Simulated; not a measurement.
# BOs3Nd, PBE: a self-consistent calculation at fixed positions

Program: an electronic-structure code (development build), plane waves with its own PAW datasets. The cell is a known structure type with other elements put in, at an estimated volume. It was generated, and needn't be a real material.

## Input

Lengths are in Å, energies in eV and positions fractional. Keys for the starting density, mixing and convergence are left out.

```yaml
crystal:
  lattice:
    - [4.191078, 0.0, 0.0]
    - [0.0, 4.191078, 0.0]
    - [0.0, 0.0, 4.191078]
  atoms:
    - { symbol: B, position: [0.5, 0.5, 0.5] }
    - { symbol: Os, position: [0.0, 0.5, 0.5] }
    - { symbol: Os, position: [0.5, 0.0, 0.5] }
    - { symbol: Os, position: [0.5, 0.5, 0.0] }
    - { symbol: Nd, position: [0.0, 0.0, 0.0] }
kpoints:
  mp_grid: { grid: [4, 4, 4], shift: [0.0, 0.0, 0.0] }
magnetization:
  spin_polarized: false
scf:
  occupations: { method: fermi_dirac }
  lower_state_search: "off"
hamiltonian:
  pseudopotentials: { kind: paw }
  xc: pbe
basis:
  ecutwfc: 420
```

## Result

- Free energy: -41639.7777 eV per cell, -8327.9555 eV per atom (its zero depends on the PAW datasets)
- Energy extrapolated to zero smearing: -41639.5579 eV per cell
- Valence electrons: 65
- k-points at the start of the run: 10
- Spin: not polarised

Electrons near each atom are the smooth valence density's integral over a sphere (radii in Å: B 1.15, Os 1.40, Nd 1.40). The spheres may overlap, only waves up to 11 Å⁻¹ are summed, and the values aren't ionic charges.

| Atom | Electrons |
|---|---|
| B 1 | 3.84 |
| Os 2 | 15.05 |
| Os 3 | 15.05 |
| Os 4 | 15.05 |
| Nd 5 | 11.85 |

Long-wave Fourier components of the smooth valence density, as its integral over the cell times exp(-iG·r), in electrons:

| h k l | d, Å | Re | Im |
|---|---|---|---|
| 0 0 1 | 4.191 | -4.57 | 0.00 |
| 0 1 0 | 4.191 | -4.57 | 0.00 |
| 1 0 0 | 4.191 | -4.57 | 0.00 |
| 0 1 1 | 2.963 | -1.20 | 0.00 |
| 0 1 -1 | 2.963 | -1.20 | 0.00 |
| 1 0 1 | 2.963 | -1.20 | 0.00 |
| 1 0 -1 | 2.963 | -1.20 | 0.00 |
| 1 1 0 | 2.963 | -1.20 | 0.00 |
| 1 -1 0 | 2.963 | -1.20 | 0.00 |
| 1 1 1 | 2.420 | 24.5 | 0.00 |
| 1 1 -1 | 2.420 | 24.5 | 0.00 |
| 1 -1 1 | 2.420 | 24.5 | 0.00 |
| 1 -1 -1 | 2.420 | 24.5 | 0.00 |
| 0 0 2 | 2.095 | 20.6 | 0.00 |

This state isn't known to be the ground state.
